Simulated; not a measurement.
# Mn4Tb2, r2SCAN: a self-consistent calculation at fixed positions

Program: an electronic-structure code (development build), plane waves with its own PAW datasets. The cell matches entry 1539314 of the Crystallography Open Database, at 1.051 times its volume per atom.

## Input

Lengths are in Å, energies in eV and positions fractional. Keys for the starting density, mixing and convergence are left out.

```yaml
crystal:
  lattice:
    - [0.0, 3.873888, 3.873888]
    - [3.873888, 0.0, 3.873888]
    - [3.873888, 3.873888, 0.0]
  atoms:
    - { symbol: Mn, position: [0.625, 0.625, 0.625], spin: 4.5 }
    - { symbol: Mn, position: [0.125, 0.625, 0.625], spin: 4.5 }
    - { symbol: Mn, position: [0.625, 0.625, 0.125], spin: 4.5 }
    - { symbol: Mn, position: [0.625, 0.125, 0.625], spin: 4.5 }
    - { symbol: Tb, position: [0.0, 0.0, 0.0], spin: 6.0 }
    - { symbol: Tb, position: [0.25, 0.25, 0.25], spin: 6.0 }
kpoints:
  mp_grid: { grid: [4, 4, 4], shift: [0.0, 0.0, 0.0] }
magnetization:
  spin_polarized: true
scf:
  occupations: { method: fermi_dirac }
hamiltonian:
  pseudopotentials: { kind: paw }
  xc: r2scan
basis:
  ecutwfc: 500
```

## Result

- Free energy: -35530.1494 eV per cell, -5921.6916 eV per atom (its zero depends on the PAW datasets)
- Energy extrapolated to zero smearing: -35530.0481 eV per cell
- Valence electrons: 98
- k-points at the start of the run: 36 (the crystal's symmetry wasn't imposed)
- Spin: collinear
- Total spin moment of the cell: about -0.1 μB

Electrons near each atom are the smooth valence density's integral over a sphere (radii in Å: Mn 1.40, Tb 1.40). The spheres may overlap, only waves up to 11 Å⁻¹ are summed, and the values aren't ionic charges. The spin moments are the program's own, from other spheres that don't overlap.

| Atom | Electrons | Spin moment, μB |
|---|---|---|
| Mn 1 | 14.25 | 3.75 |
| Mn 2 | 14.25 | 3.75 |
| Mn 3 | 14.25 | -3.76 |
| Mn 4 | 14.25 | -3.76 |
| Tb 5 | 16.78 | 6.15 |
| Tb 6 | 16.78 | -6.17 |

Long-wave Fourier components of the smooth valence density, as the integral over the cell of the density times exp(-iG·r), in electrons:

| h k l | d, Å | Re | Im |
|---|---|---|---|
| 0 0 1 | 4.473 | -3.02 | 3.02 |
| 0 1 0 | 4.473 | -3.02 | 3.02 |
| 1 0 0 | 4.473 | -3.02 | 3.02 |
| 1 1 1 | 4.473 | -3.02 | -3.02 |
| 0 1 -1 | 2.739 | 21.3 | 0.00 |
| 1 0 -1 | 2.739 | 21.2 | 0.01 |
| 1 1 2 | 2.739 | 21.2 | -0.01 |
| 1 2 1 | 2.739 | 21.2 | -0.01 |
| 1 -1 0 | 2.739 | 21.2 | 0.01 |
| 2 1 1 | 2.739 | 21.3 | 0.00 |
| 0 1 2 | 2.336 | 21.3 | 21.3 |
| 0 2 1 | 2.336 | 21.3 | 21.4 |
| 1 0 2 | 2.336 | 21.3 | 21.3 |
| 1 1 -1 | 2.336 | 21.3 | -21.3 |

A later search on this cell and these settings reached a state 1.9 meV per atom lower, so the state above isn't the ground state. An open f shell has many self-consistent states, and a run often ends in a higher one.
